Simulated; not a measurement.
# In2, a composed functional: a self-consistent calculation at fixed positions

Program: an electronic-structure code (development build), plane waves with its own PAW datasets. The cell is a crystal's, with a point defect. It was generated, and needn't be a real material.

## Input

Lengths are in Å, energies in eV and positions fractional. Keys for the starting density, mixing and convergence are left out.

```yaml
crystal:
  lattice:
    - [4.323832, 0.088576, -0.012142]
    - [-2.085207, 3.467681, -0.031637]
    - [-0.013125, -0.047065, 4.545901]
  atoms:
    - { symbol: In, position: [0.397273, 0.721732, 0.472335] }
    - { symbol: In, position: [0.643338, 0.345329, 0.533611] }
kpoints:
  mp_grid: { grid: [3, 3, 2], shift: [0, 0, 0] }
magnetization:
  spin_polarized: false
scf:
  occupations: { method: fermi_dirac }
hamiltonian:
  pseudopotentials: { kind: paw }
  xc:
    exchange: pbe
    correlation: pbe
    exx: { coeff: 0.225, omega: 0.122 }
basis:
  ecutwfc: 420
```

## Result

The hybrid ran on the mesh above. Its free energy and density were then corrected to a 5×5×4 mesh, by adding the change that a PBE run showed between the two meshes.

- Free energy: -11198.4156 eV per cell, -5599.2078 eV per atom (its zero depends on the PAW datasets)
- Valence electrons: 26
- k-points at the start of the run: 10
- Spin: not polarised

Electrons near each atom are the smooth valence density's integral over a sphere (radii in Å: In 1.40). The spheres may overlap, only waves up to 11 Å⁻¹ are summed, and the values aren't ionic charges.

| Atom | Electrons |
|---|---|
| In 1 | 12.01 |
| In 2 | 12.01 |

Long-wave Fourier components of the smooth valence density, as its integral over the cell times exp(-iG·r), in electrons:

| h k l | d, Å | Re | Im |
|---|---|---|---|
| 0 0 1 | 4.545 | -19.5 | 0.36 |
| 1 0 0 | 3.751 | -12.6 | 1.62 |
| 1 -1 0 | 3.612 | -6.44 | -0.54 |
| 0 1 0 | 3.509 | -6.21 | 1.33 |
| 1 0 -1 | 2.915 | 12.2 | -1.34 |
| 1 0 1 | 2.871 | 8.23 | -1.21 |
| 1 -1 1 | 2.837 | 7.76 | 0.50 |
| 1 -1 -1 | 2.819 | 2.74 | 0.28 |
| 0 1 -1 | 2.806 | 2.72 | -0.53 |
| 0 1 1 | 2.750 | 7.38 | -1.72 |
| 0 0 2 | 2.272 | 10.7 | -0.40 |
| 2 -1 0 | 2.160 | 9.49 | -0.42 |
| 1 1 0 | 2.095 | 8.72 | -3.06 |
| 1 -2 0 | 2.022 | 9.02 | 2.73 |

This state isn't known to be the ground state.
